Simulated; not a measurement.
# Ru3Ce3Pd3, PBE: a self-consistent calculation at fixed positions

Program: an electronic-structure code (development build), plane waves with its own PAW datasets. The cell is a known structure type with other elements put in, then strained and with its atoms displaced. It was generated, and needn't be a real material.

## Input

Lengths are in Å, energies in eV and positions fractional. Keys for the starting density, mixing and convergence are left out.

```yaml
crystal:
  lattice:
    - [7.641793, 0.012416, -0.005999]
    - [-3.810144, 6.612448, 0.005625]
    - [-0.003288, 0.001662, 4.18216]
  atoms:
    - { symbol: Ru, position: [0.021826, 0.017682, 0.008534] }
    - { symbol: Ce, position: [0.389306, 0.979233, 0.011907] }
    - { symbol: Ce, position: [0.576784, 0.565107, 0.992467] }
    - { symbol: Ce, position: [0.017303, 0.401391, 0.018875] }
    - { symbol: Pd, position: [0.767488, 0.006387, 0.476979] }
    - { symbol: Pd, position: [0.215936, 0.241916, 0.474052] }
    - { symbol: Pd, position: [0.987411, 0.750954, 0.493322] }
    - { symbol: Ru, position: [0.683216, 0.370128, 0.470189] }
    - { symbol: Ru, position: [0.308145, 0.653042, 0.525761] }
kpoints:
  mp_grid: { grid: [3, 3, 4], shift: [0.5, 0.0, 0.0] }
magnetization:
  spin_polarized: false
scf:
  occupations: { method: fermi_dirac }
  lower_state_search: "off"
hamiltonian:
  pseudopotentials: { kind: paw }
  xc: pbe
basis:
  ecutwfc: 420
```

## Result

- Free energy: -58282.2212 eV per cell, -6475.8024 eV per atom (its zero depends on the PAW datasets)
- Energy extrapolated to zero smearing: -58281.9082 eV per cell
- Valence electrons: 138
- k-points at the start of the run: 19
- Spin: not polarised

Electrons near each atom are the smooth valence density's integral over a sphere (radii in Å: Ru 1.40, Ce 1.40, Pd 1.40). The spheres may overlap, only waves up to 11 Å⁻¹ are summed, and the values aren't ionic charges.

| Atom | Electrons |
|---|---|
| Ru 1 | 14.98 |
| Ce 2 | 9.25 |
| Ce 3 | 9.29 |
| Ce 4 | 9.33 |
| Pd 5 | 17.08 |
| Pd 6 | 17.24 |
| Pd 7 | 17.15 |
| Ru 8 | 14.95 |
| Ru 9 | 14.99 |

Long-wave Fourier components of the smooth valence density, as its integral over the cell times exp(-iG·r), in electrons:

| h k l | d, Å | Re | Im |
|---|---|---|---|
| 1 0 0 | 6.628 | 18.5 | -3.43 |
| 0 1 0 | 6.619 | 6.35 | -1.42 |
| 1 -1 0 | 6.609 | 13.7 | 1.50 |
| 0 0 1 | 4.182 | -33.4 | -7.00 |
| 1 1 0 | 3.827 | 15.5 | 6.82 |
| 2 -1 0 | 3.821 | 20.4 | -8.39 |
| 1 -2 0 | 3.816 | 8.91 | 19.9 |
| 1 0 -1 | 3.538 | -4.59 | -2.05 |
| 1 -1 -1 | 3.537 | 4.72 | 0.92 |
| 0 1 1 | 3.537 | 1.56 | -4.56 |
| 1 0 1 | 3.535 | 1.15 | -6.40 |
| 0 1 -1 | 3.534 | 11.9 | 0.06 |
| 1 -1 1 | 3.531 | 1.72 | -2.94 |
| 2 0 0 | 3.314 | -6.95 | -4.53 |

This state isn't known to be the ground state.
